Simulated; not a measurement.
# N3Ca3B, PBE: a self-consistent calculation at fixed positions

Program: an electronic-structure code (development build), plane waves with its own PAW datasets. The cell matches entry 1511018 of the Crystallography Open Database, at 1.019 times its volume per atom.

## Input

Lengths are in Å, energies in eV and positions fractional. Keys for the starting density, mixing and convergence are left out.

```yaml
crystal:
  lattice:
    - [3.571771, 0.0, 0.0]
    - [0.0, 3.571771, 0.0]
    - [0.0, 0.0, 8.265368]
  atoms:
    - { symbol: "N", position: [0.0, 0.0, 0.3354] }
    - { symbol: "N", position: [0.0, 0.0, 0.6646] }
    - { symbol: Ca, position: [0.5, 0.5, 0.2778] }
    - { symbol: Ca, position: [0.5, 0.5, 0.7222] }
    - { symbol: "N", position: [0.5, 0.5, 0.0] }
    - { symbol: Ca, position: [0.0, 0.0, 0.0] }
    - { symbol: B, position: [0.0, 0.0, 0.5] }
kpoints:
  mp_grid: { grid: [5, 5, 2], shift: [0.5, 0.5, 0.5] }
magnetization:
  spin_polarized: false
scf:
  occupations: { method: cold, width: 0.0354 }
  lower_state_search: "off"
hamiltonian:
  pseudopotentials: { kind: paw }
  xc: pbe
basis:
  ecutwfc: 420
```

## Result

- Free energy: -6766.0064 eV per cell, -966.5723 eV per atom (its zero depends on the PAW datasets)
- Energy extrapolated to zero smearing: -6766.0064 eV per cell
- Valence electrons: 48
- k-points at the start of the run: 6
- Spin: not polarised

Electrons near each atom are the smooth valence density's integral over a sphere (radii in Å: N 1.02, Ca 1.40, B 1.15). The spheres may overlap, only waves up to 11 Å⁻¹ are summed, and the values aren't ionic charges.

| Atom | Electrons |
|---|---|
| N 1 | 5.06 |
| N 2 | 5.06 |
| Ca 3 | 8.61 |
| Ca 4 | 8.61 |
| N 5 | 4.75 |
| Ca 6 | 8.57 |
| B 7 | 4.29 |

Long-wave Fourier components of the smooth valence density, as its integral over the cell times exp(-iG·r), in electrons:

| h k l | d, Å | Re | Im |
|---|---|---|---|
| 0 0 1 | 8.265 | 3.31 | 0.00 |
| 0 0 2 | 4.133 | -4.00 | 0.00 |
| 0 1 0 | 3.572 | -0.94 | 0.00 |
| 1 0 0 | 3.572 | -0.94 | 0.00 |
| 0 1 1 | 3.279 | -1.04 | 0.00 |
| 0 1 -1 | 3.279 | -1.04 | 0.00 |
| 1 0 1 | 3.279 | -1.04 | 0.00 |
| 1 0 -1 | 3.279 | -1.04 | 0.00 |
| 0 0 3 | 2.755 | 19.5 | 0.00 |
| 0 1 2 | 2.702 | 9.73 | 0.00 |
| 0 1 -2 | 2.702 | 9.73 | 0.00 |
| 1 0 2 | 2.702 | 9.73 | 0.00 |
| 1 0 -2 | 2.702 | 9.73 | 0.00 |
| 1 1 0 | 2.526 | 24.3 | 0.00 |

This state isn't known to be the ground state.
